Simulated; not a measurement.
# Lu2N2O6, LDA: a self-consistent calculation at fixed positions

Program: an electronic-structure code (development build), plane waves with its own PAW datasets. The cell is a slab in vacuum. It was generated, and needn't be a real material.

## Input

Lengths are in Å, energies in eV and positions fractional. Keys for the starting density, mixing and convergence are left out.

```yaml
crystal:
  lattice:
    - [3.998506, 0.0, 0.0]
    - [0.770265, 3.941899, 0.0]
    - [0.0, 0.0, 23.69617903]
  atoms:
    - { symbol: Lu, position: [0.539877, 0.565992, 0.38691852] }
    - { symbol: Lu, position: [0.756406, 0.676401, 0.54789012] }
    - { symbol: "N", position: [0.209615, 0.163227, 0.47869772] }
    - { symbol: "N", position: [0.432378, 0.339687, 0.64129238] }
    - { symbol: O, position: [0.964064, 0.960141, 0.35870762] }
    - { symbol: O, position: [0.135228, 0.061769, 0.5155736] }
    - { symbol: O, position: [0.473039, 0.036514, 0.45644827] }
    - { symbol: O, position: [0.634767, 0.181923, 0.61919469] }
    - { symbol: O, position: [0.087879, 0.43711, 0.4555353] }
    - { symbol: O, position: [0.247624, 0.619416, 0.61818736] }
kpoints:
  mp_grid: { grid: [5, 5, 1], shift: [0.5, 0.0, 0.0] }
magnetization:
  spin_polarized: false
scf:
  occupations: { method: fermi_dirac, width: 0.1256 }
  lower_state_search: "off"
hamiltonian:
  pseudopotentials: { kind: paw }
  xc: lda
efield:
  axis: 3
  dipole_correction: true
  amplitude: -0.079
basis:
  ecutwfc: 420
```

## Result

- Free energy: -33053.8331 eV per cell, -3305.3833 eV per atom (its zero depends on the PAW datasets)
- Energy extrapolated to zero smearing: -33053.7684 eV per cell
- Valence electrons: 96
- k-points at the start of the run: 13
- Spin: not polarised

Electrons near each atom are the smooth valence density's integral over a sphere (radii in Å: Lu 1.40, N 1.02, O 0.95). The spheres may overlap, only waves up to 11 Å⁻¹ are summed, and the values aren't ionic charges.

| Atom | Electrons |
|---|---|
| Lu 1 | 22.52 |
| Lu 2 | 22.67 |
| N 3 | 8.16 |
| N 4 | 6.59 |
| O 5 | 5.41 |
| O 6 | 6.63 |
| O 7 | 6.16 |
| O 8 | 6.40 |
| O 9 | 6.04 |
| O 10 | 5.80 |

Long-wave Fourier components of the smooth valence density, as its integral over the cell times exp(-iG·r), in electrons:

| h k l | d, Å | Re | Im |
|---|---|---|---|
| 0 0 1 | 23.696 | -80.4 | -4.83 |
| 0 0 2 | 11.848 | 42.5 | 5.87 |
| 0 0 3 | 7.899 | -3.05 | -1.65 |
| 0 0 4 | 5.924 | -19.4 | -6.23 |
| 0 0 5 | 4.739 | 19.2 | 14.1 |
| 0 0 6 | 3.949 | -4.45 | -18.4 |
| 0 1 0 | 3.942 | -18.1 | 14.3 |
| 1 0 0 | 3.924 | -15.9 | 11.8 |
| 0 1 1 | 3.889 | 17.3 | -10.2 |
| 0 1 -1 | 3.889 | 11.1 | -15.3 |
| 1 0 1 | 3.872 | 10.6 | -6.45 |
| 1 0 -1 | 3.872 | 11.7 | -14.4 |
| 0 1 2 | 3.740 | -5.33 | 3.99 |
| 0 1 -2 | 3.740 | -2.82 | 12.7 |

This state isn't known to be the ground state.
